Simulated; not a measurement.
# Cr2O8V2, RPBE: a self-consistent calculation at fixed positions

Program: an electronic-structure code (development build), plane waves with its own PAW datasets. The cell is strained, with displaced atoms. It was generated, and needn't be a real material.

## Input

Lengths are in Å, energies in eV and positions fractional. Keys for the starting density, mixing and convergence are left out.

```yaml
crystal:
  lattice:
    - [2.83810567, 4.20883655, 0.0188574]
    - [2.84868796, -4.21601517, -0.02243306]
    - [0.00383832, -0.03006738, -6.03449862]
  atoms:
    - { symbol: Cr, position: [0.00145726, 0.98085808, 0.00011434], spin: 3.0 }
    - { symbol: Cr, position: [0.99675502, 0.98175769, 0.49686799], spin: -3.0 }
    - { symbol: O, position: [0.23522419, 0.75213493, 0.96407511], spin: 0.0 }
    - { symbol: O, position: [0.75529158, 0.25328951, 0.46195101], spin: 0.0 }
    - { symbol: O, position: [0.75312765, 0.24561182, 0.02312248], spin: 0.0 }
    - { symbol: O, position: [0.24823212, 0.77400664, 0.53816205], spin: 0.0 }
    - { symbol: O, position: [0.71517084, 0.77510771, 0.75049991], spin: 0.0 }
    - { symbol: O, position: [0.26474928, 0.2180876, 0.24432736], spin: 0.0 }
    - { symbol: O, position: [0.76527233, 0.72683523, 0.26332761], spin: 0.0 }
    - { symbol: O, position: [0.23342997, 0.2790539, 0.74607986], spin: 0.0 }
    - { symbol: V, position: [0.33522517, 0.63870836, 0.74552434], spin: 2.0 }
    - { symbol: V, position: [0.62987601, 0.34291842, 0.26152148], spin: -2.0 }
kpoints:
  mp_grid: { grid: [4, 4, 3], shift: [0.0, 0.0, 0.5] }
magnetization:
  spin_polarized: true
scf:
  occupations: { method: fermi_dirac }
hamiltonian:
  pseudopotentials: { kind: paw }
  xc: rpbe
basis:
  ecutwfc: 420
```

## Result

- Free energy: -17156.7020 eV per cell, -1429.7252 eV per atom (its zero depends on the PAW datasets)
- Energy extrapolated to zero smearing: -17156.7016 eV per cell
- Valence electrons: 102
- k-points at the start of the run: 26
- Spin: collinear
- Total spin moment of the cell: about 0.0 μB

Electrons near each atom are the smooth valence density's integral over a sphere (radii in Å: Cr 1.40, O 0.95, V 1.40). The spheres may overlap, only waves up to 11 Å⁻¹ are summed, and the values aren't ionic charges. The spin moments are the program's own, from other spheres that don't overlap.

| Atom | Electrons | Spin moment, μB |
|---|---|---|
| Cr 1 | 13.38 | 2.38 |
| Cr 2 | 13.50 | -2.35 |
| O 3 | 5.82 | -0.02 |
| O 4 | 5.93 | 0.01 |
| O 5 | 5.65 | -0.03 |
| O 6 | 5.89 | 0.02 |
| O 7 | 5.72 | 0.00 |
| O 8 | 5.77 | 0.00 |
| O 9 | 5.73 | -0.01 |
| O 10 | 5.75 | -0.01 |
| V 11 | 15.65 | 0.01 |
| V 12 | 15.36 | 0.00 |

Long-wave Fourier components of the smooth valence density, as its integral over the cell times exp(-iG·r), in electrons:

| h k l | d, Å | Re | Im |
|---|---|---|---|
| 0 0 1 | 6.034 | -1.31 | 0.26 |
| 0 1 0 | 4.719 | 11.4 | 1.96 |
| 1 0 0 | 4.708 | 10.7 | -1.26 |
| 1 -1 0 | 4.212 | 15.3 | -3.19 |
| 0 1 1 | 3.729 | -18.8 | -1.37 |
| 1 0 -1 | 3.720 | -18.2 | -1.73 |
| 0 1 -1 | 3.705 | 19.2 | 1.15 |
| 1 0 1 | 3.704 | 19.8 | -0.06 |
| 1 -1 -1 | 3.470 | 22.1 | 2.13 |
| 1 -1 1 | 3.438 | -22.7 | -1.12 |
| 0 0 2 | 3.017 | 0.40 | 1.97 |
| 1 1 0 | 2.843 | 33.1 | 3.78 |
| 1 1 1 | 2.573 | -0.92 | 0.93 |
| 1 1 -1 | 2.571 | 0.32 | 0.61 |

This state isn't known to be the ground state.
